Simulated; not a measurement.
# Zr4As8, a composed functional: a self-consistent calculation at fixed positions

Program: an electronic-structure code (development build), plane waves with its own PAW datasets. The cell is a known structure type with other elements put in, at an estimated volume. It was generated, and needn't be a real material.

## Input

Lengths are in Å, energies in eV and positions fractional. Keys for the starting density, mixing and convergence are left out.

```yaml
crystal:
  lattice:
    - [6.780176, 0.0, 0.0]
    - [0.0, 3.665673, 0.0]
    - [0.0, 0.0, 9.127441]
  atoms:
    - { symbol: Zr, position: [0.28038, 0.25, 0.16277] }
    - { symbol: Zr, position: [0.21962, 0.75, 0.66277] }
    - { symbol: Zr, position: [0.78038, 0.25, 0.33723] }
    - { symbol: Zr, position: [0.71962, 0.75, 0.83723] }
    - { symbol: As, position: [0.9049, 0.25, 0.6446] }
    - { symbol: As, position: [0.5951, 0.75, 0.1446] }
    - { symbol: As, position: [0.4049, 0.25, 0.8554] }
    - { symbol: As, position: [0.0951, 0.75, 0.3554] }
    - { symbol: As, position: [0.8908, 0.25, 0.0396] }
    - { symbol: As, position: [0.6092, 0.75, 0.5396] }
    - { symbol: As, position: [0.3908, 0.25, 0.4604] }
    - { symbol: As, position: [0.1092, 0.75, 0.9604] }
kpoints:
  mp_grid: { grid: [3, 5, 2], shift: [0.0, 0.0, 0.0] }
magnetization:
  spin_polarized: false
scf:
  occupations: { method: fermi_dirac }
  lower_state_search: "off"
hamiltonian:
  pseudopotentials: { kind: paw }
  xc: { exchange: r2scan, correlation: pbesol }
basis:
  ecutwfc: 500
```

## Result

- Free energy: -55781.2575 eV per cell, -4648.4381 eV per atom (its zero depends on the PAW datasets)
- Energy extrapolated to zero smearing: -55781.2360 eV per cell
- Valence electrons: 168
- k-points at the start of the run: 12
- Spin: not polarised

Electrons near each atom are the smooth valence density's integral over a sphere (radii in Å: Zr 1.40, As 1.40). The spheres may overlap, only waves up to 11 Å⁻¹ are summed, and the values aren't ionic charges.

| Atom | Electrons |
|---|---|
| Zr 1 | 9.96 |
| Zr 2 | 9.96 |
| Zr 3 | 9.96 |
| Zr 4 | 9.96 |
| As 5 | 14.28 |
| As 6 | 14.28 |
| As 7 | 14.28 |
| As 8 | 14.28 |
| As 9 | 14.36 |
| As 10 | 14.36 |
| As 11 | 14.36 |
| As 12 | 14.36 |

Long-wave Fourier components of the smooth valence density, as its integral over the cell times exp(-iG·r), in electrons:

| h k l | d, Å | Re | Im |
|---|---|---|---|
| 1 0 1 | 5.443 | 8.68 | 0.00 |
| 1 0 -1 | 5.443 | 8.68 | 0.00 |
| 0 0 2 | 4.564 | 15.7 | 0.00 |
| 1 0 2 | 3.786 | 13.2 | 0.00 |
| 1 0 -2 | 3.786 | -13.2 | 0.00 |
| 0 1 1 | 3.402 | 0.85 | 0.00 |
| 0 1 -1 | 3.402 | -0.85 | 0.00 |
| 2 0 0 | 3.390 | -0.28 | 0.00 |
| 2 0 1 | 3.178 | -12.8 | 0.00 |
| 2 0 -1 | 3.178 | 12.8 | 0.00 |
| 1 1 1 | 3.040 | -1.26 | 0.00 |
| 1 1 -1 | 3.040 | -1.26 | 0.00 |
| 1 -1 1 | 3.040 | 1.26 | 0.00 |
| 1 -1 -1 | 3.040 | 1.26 | 0.00 |

This state isn't known to be the ground state.
